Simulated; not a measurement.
# CdP2, r2SCAN: a self-consistent calculation at fixed positions

Program: an electronic-structure code (development build), plane waves with its own PAW datasets. The system is an isolated atom, molecule or cluster in a periodic box.

## Input

Lengths are in Å, energies in eV and positions fractional. Keys for the starting density, mixing and convergence are left out.

```yaml
crystal:
  lattice:
    - [10.38199, 0.0, 0.0]
    - [0.0, 9.503483, 0.0]
    - [0.0, 0.0, 12.196378]
  atoms:
    - { symbol: Cd, position: [0.395708662, 0.447872681, 0.549575599], spin: 0.3333 }
    - { symbol: P, position: [0.604291338, 0.518380701, 0.659552661], spin: 0.3333 }
    - { symbol: P, position: [0.405159721, 0.552127319, 0.340447339], spin: 0.3333 }
kpoints:
  mp_grid: { grid: [1, 1, 1], shift: [0.0, 0.0, 0.0] }
magnetization:
  spin_polarized: true
scf:
  occupations: { method: fermi_dirac }
hamiltonian:
  pseudopotentials: { kind: paw }
  xc: r2scan
basis:
  ecutwfc: 500
total_charge: -1
```

## Result

- Free energy: -9782.9688 eV per cell, -3260.9896 eV per atom (its zero depends on the PAW datasets)
- Energy extrapolated to zero smearing: -9782.9542 eV per cell
- Valence electrons: 31
- k-points at the start of the run: 1
- Spin: collinear
- Total spin moment of the cell: about 3.0 μB

Electrons near each atom are the smooth valence density's integral over a sphere (radii in Å: Cd 1.40, P 1.39). The spheres may overlap, only waves up to 11 Å⁻¹ are summed, and the values aren't ionic charges. The spin moments are the program's own, from other spheres that don't overlap.

| Atom | Electrons | Spin moment, μB |
|---|---|---|
| Cd 1 | 18.63 | -0.04 |
| P 2 | 3.97 | 0.83 |
| P 3 | 3.93 | 0.97 |

Long-wave Fourier components of the smooth valence density, as its integral over the cell times exp(-iG·r), in electrons:

| h k l | d, Å | Re | Im |
|---|---|---|---|
| 0 0 1 | 12.196 | -23.9 | 5.96 |
| 1 0 0 | 10.382 | -23.2 | -11.5 |
| 0 1 0 | 9.504 | -27.5 | -4.04 |
| 1 0 1 | 7.906 | 16.9 | 6.25 |
| 1 0 -1 | 7.906 | 19.1 | 15.1 |
| 0 1 1 | 7.496 | 24.0 | -0.95 |
| 0 1 -1 | 7.496 | 18.7 | 10.2 |
| 1 1 0 | 7.010 | 17.4 | 13.4 |
| 1 -1 0 | 7.010 | 23.8 | 7.16 |
| 0 0 2 | 6.098 | 11.0 | -10.4 |
| 1 1 1 | 6.078 | -14.3 | -10.9 |
| 1 1 -1 | 6.078 | -11.7 | -15.4 |
| 1 -1 1 | 6.078 | -16.5 | -0.02 |
| 1 -1 -1 | 6.078 | -22.1 | -12.2 |

This state isn't known to be the ground state.
